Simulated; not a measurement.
# Sn2Nb2Ca2, RPBE with spin-orbit coupling: a self-consistent calculation at fixed positions

Program: an electronic-structure code (development build), plane waves with its own PAW datasets. The cell is a known structure type with other elements put in, at an estimated volume. It was generated, and needn't be a real material.

## Input

Lengths are in Å, energies in eV and positions fractional. Keys for the starting density, mixing and convergence are left out.

```yaml
crystal:
  lattice:
    - [4.510753, 0.0, 0.0]
    - [0.0, 4.510753, 0.0]
    - [0.0, 0.0, 7.543709]
  atoms:
    - { symbol: Sn, position: [0.25, 0.25, 0.7285] }
    - { symbol: Sn, position: [0.75, 0.75, 0.2715] }
    - { symbol: Nb, position: [0.75, 0.25, 0.5] }
    - { symbol: Nb, position: [0.25, 0.75, 0.5] }
    - { symbol: Ca, position: [0.25, 0.25, 0.1678] }
    - { symbol: Ca, position: [0.75, 0.75, 0.8322] }
kpoints:
  mp_grid: { grid: [4, 4, 3], shift: [0.0, 0.0, 0.0] }
magnetization:
  noncollinear: true
  spin_orbit: true
scf:
  occupations: { method: fermi_dirac, width: 0.0183 }
hamiltonian:
  pseudopotentials: { kind: paw_fr }
  xc: rpbe
basis:
  ecutwfc: 420
```

## Result

- Free energy: -24833.6972 eV per cell, -4138.9495 eV per atom (its zero depends on the PAW datasets)
- Energy extrapolated to zero smearing: -24833.6928 eV per cell
- Valence electrons: 74
- k-points at the start of the run: 12
- Spin: spinor wavefunctions, with every site's spin moment under 0.01 μB

Electrons near each atom are the smooth valence density's integral over a sphere (radii in Å: Sn 1.40, Nb 1.40, Ca 1.40). The spheres may overlap, only waves up to 11 Å⁻¹ are summed, and the values aren't ionic charges.

| Atom | Electrons |
|---|---|
| Sn 1 | 12.52 |
| Sn 2 | 12.52 |
| Nb 3 | 11.25 |
| Nb 4 | 11.25 |
| Ca 5 | 8.44 |
| Ca 6 | 8.44 |

Long-wave Fourier components of the smooth valence density, as its integral over the cell times exp(-iG·r), in electrons:

| h k l | d, Å | Re | Im |
|---|---|---|---|
| 0 0 1 | 7.544 | -18.0 | 0.00 |
| 0 1 1 | 3.871 | 7.92 | 0.00 |
| 0 1 -1 | 3.871 | -7.92 | 0.00 |
| 1 0 1 | 3.871 | 7.92 | 0.00 |
| 1 0 -1 | 3.871 | -7.92 | 0.00 |
| 0 0 2 | 3.772 | -8.91 | 0.00 |
| 1 1 0 | 3.190 | -14.7 | 0.00 |
| 1 -1 0 | 3.190 | 14.7 | 0.00 |
| 1 1 1 | 2.938 | -16.4 | 0.00 |
| 1 1 -1 | 2.938 | -16.4 | 0.00 |
| 1 -1 1 | 2.938 | 16.4 | 0.00 |
| 1 -1 -1 | 2.938 | 16.4 | 0.00 |
| 0 1 2 | 2.893 | -13.4 | 0.00 |
| 0 1 -2 | 2.893 | 13.4 | 0.00 |

This state isn't known to be the ground state.
